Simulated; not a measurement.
# NCuGa3, PBE: a self-consistent calculation at fixed positions

Program: an electronic-structure code (development build), plane waves with its own PAW datasets. The cell is a crystal's, with a point defect. It was generated, and needn't be a real material.

## Input

Lengths are in Å, energies in eV and positions fractional. Keys for the starting density, mixing and convergence are left out.

```yaml
crystal:
  lattice:
    - [-0.007376, 3.881467, -0.010203]
    - [3.841667, -0.007376, 2.4e-05]
    - [1.917115, 1.950091, -4.851403]
  atoms:
    - { symbol: "N", position: [0.139791, 0.161264, 0.745603], spin: 0.0 }
    - { symbol: Cu, position: [0.441657, 0.482175, 0.990971], spin: 1.0 }
    - { symbol: Ga, position: [0.842203, 0.34555, 0.261131], spin: 0.0 }
    - { symbol: Ga, position: [0.39852, 0.899479, 0.242138], spin: 0.0 }
    - { symbol: Ga, position: [0.742148, 0.725986, 0.481696], spin: 0.0 }
kpoints:
  mp_grid: { grid: [5, 5, 4], shift: [0.0, 0.5, 0.5] }
magnetization:
  spin_polarized: true
scf:
  occupations: { method: fermi_dirac, width: 0.0122 }
hamiltonian:
  pseudopotentials: { kind: paw }
  xc: pbe
basis:
  ecutwfc: 420
```

## Result

- Free energy: -18350.6885 eV per cell, -3670.1377 eV per atom (its zero depends on the PAW datasets)
- Energy extrapolated to zero smearing: -18350.6881 eV per cell
- Valence electrons: 63
- k-points at the start of the run: 50
- Spin: collinear
- Total spin moment of the cell: about -0.2 μB

Electrons near each atom are the smooth valence density's integral over a sphere (radii in Å: N 1.02, Cu 1.40, Ga 1.40). The spheres may overlap, only waves up to 11 Å⁻¹ are summed, and the values aren't ionic charges. The spin moments are the program's own, from other spheres that don't overlap.

| Atom | Electrons | Spin moment, μB |
|---|---|---|
| N 1 | 4.24 | -0.17 |
| Cu 2 | 18.88 | 0.00 |
| Ga 3 | 12.65 | 0.00 |
| Ga 4 | 12.65 | 0.00 |
| Ga 5 | 12.72 | 0.00 |

Long-wave Fourier components of the smooth valence density, as its integral over the cell times exp(-iG·r), in electrons:

| h k l | d, Å | Re | Im |
|---|---|---|---|
| 0 0 1 | 4.846 | 5.60 | -18.0 |
| 1 0 1 | 3.610 | -8.12 | -12.0 |
| 1 0 0 | 3.597 | -15.1 | 3.77 |
| 0 1 1 | 3.571 | -11.1 | -11.6 |
| 0 1 0 | 3.571 | -12.6 | 2.45 |
| 1 -1 0 | 2.736 | 7.82 | 2.80 |
| 1 1 1 | 2.725 | 6.55 | 8.35 |
| 1 0 2 | 2.490 | -15.2 | 3.07 |
| 1 0 -1 | 2.477 | -17.8 | -16.6 |
| 0 1 2 | 2.473 | -18.0 | 7.34 |
| 0 1 -1 | 2.473 | -12.7 | -7.58 |
| 0 0 2 | 2.423 | 2.12 | 3.50 |
| 1 -1 1 | 2.386 | 3.95 | 21.9 |
| 1 1 2 | 2.379 | 3.88 | 21.5 |

This state isn't known to be the ground state.
